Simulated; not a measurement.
# Li4Ge2Ca4, r2SCANh: a self-consistent calculation at fixed positions

Program: an electronic-structure code (development build), plane waves with its own PAW datasets. The cell is a known structure type with other elements put in, at an estimated volume. It was generated, and needn't be a real material.

## Input

Lengths are in Å, energies in eV and positions fractional. Keys for the starting density, mixing and convergence are left out.

```yaml
crystal:
  lattice:
    - [-4.955665, 0.0, 2.752582]
    - [0.0, 0.0, 5.505165]
    - [0.0, 7.582753, 2.752582]
  atoms:
    - { symbol: Li, position: [0.82116, 0.56043, 0.25272] }
    - { symbol: Li, position: [0.17884, 0.63431, 0.74728] }
    - { symbol: Li, position: [0.67884, 0.63159, 0.75272] }
    - { symbol: Li, position: [0.32116, 0.06315, 0.24728] }
    - { symbol: Ge, position: [0.0, 0.3574, 0.0] }
    - { symbol: Ge, position: [0.5, 0.6074, 0.5] }
    - { symbol: Ca, position: [0.83136, 0.97979, 0.40606] }
    - { symbol: Ca, position: [0.16864, 0.21721, 0.59394] }
    - { symbol: Ca, position: [0.66864, 0.06115, 0.90606] }
    - { symbol: Ca, position: [0.33136, 0.63585, 0.09394] }
kpoints:
  mp_grid: { grid: [2, 2, 1], shift: [0, 0, 0] }
magnetization:
  spin_polarized: false
scf:
  occupations: { method: fermi_dirac, width: 0.0888 }
hamiltonian:
  pseudopotentials: { kind: paw }
  xc: r2scanh
basis:
  ecutwfc: 500
```

## Result

The hybrid ran on the mesh above. Its free energy and density were then corrected to a 4×4×3 mesh, by adding the change that an r2SCAN run showed between the two meshes.

- Free energy: -16713.7229 eV per cell, -1671.3723 eV per atom (its zero depends on the PAW datasets)
- Valence electrons: 80
- k-points at the start of the run: 3
- Spin: not polarised

Electrons near each atom are the smooth valence density's integral over a sphere (radii in Å: Li 1.40, Ge 1.40, Ca 1.40). The spheres may overlap, only waves up to 11 Å⁻¹ are summed, and the values aren't ionic charges.

| Atom | Electrons |
|---|---|
| Li 1 | 3.01 |
| Li 2 | 3.01 |
| Li 3 | 3.01 |
| Li 4 | 3.01 |
| Ge 5 | 12.97 |
| Ge 6 | 12.97 |
| Ca 7 | 8.43 |
| Ca 8 | 8.43 |
| Ca 9 | 8.43 |
| Ca 10 | 8.43 |

Long-wave Fourier components of the smooth valence density, as its integral over the cell times exp(-iG·r), in electrons:

| h k l | d, Å | Re | Im |
|---|---|---|---|
| 1 0 0 | 4.956 | 0.00 | -0.02 |
| 0 1 0 | 4.587 | -8.97 | -1.88 |
| 0 1 1 | 4.587 | 1.86 | -8.98 |
| 1 1 0 | 4.587 | 1.88 | -8.97 |
| 1 1 1 | 4.587 | -8.98 | -1.86 |
| 1 0 1 | 4.148 | 11.5 | 0.01 |
| 1 0 -1 | 4.148 | 11.5 | -0.01 |
| 0 0 2 | 3.791 | 23.6 | -0.03 |
| 1 1 -1 | 3.486 | -8.57 | 7.70 |
| 0 1 2 | 3.486 | -8.57 | 7.72 |
| 0 1 -1 | 3.486 | -7.70 | -8.57 |
| 1 1 2 | 3.486 | -7.72 | -8.57 |
| 1 0 2 | 3.011 | -18.1 | 0.02 |
| 1 0 -2 | 3.011 | 18.1 | 0.02 |

This state isn't known to be the ground state.
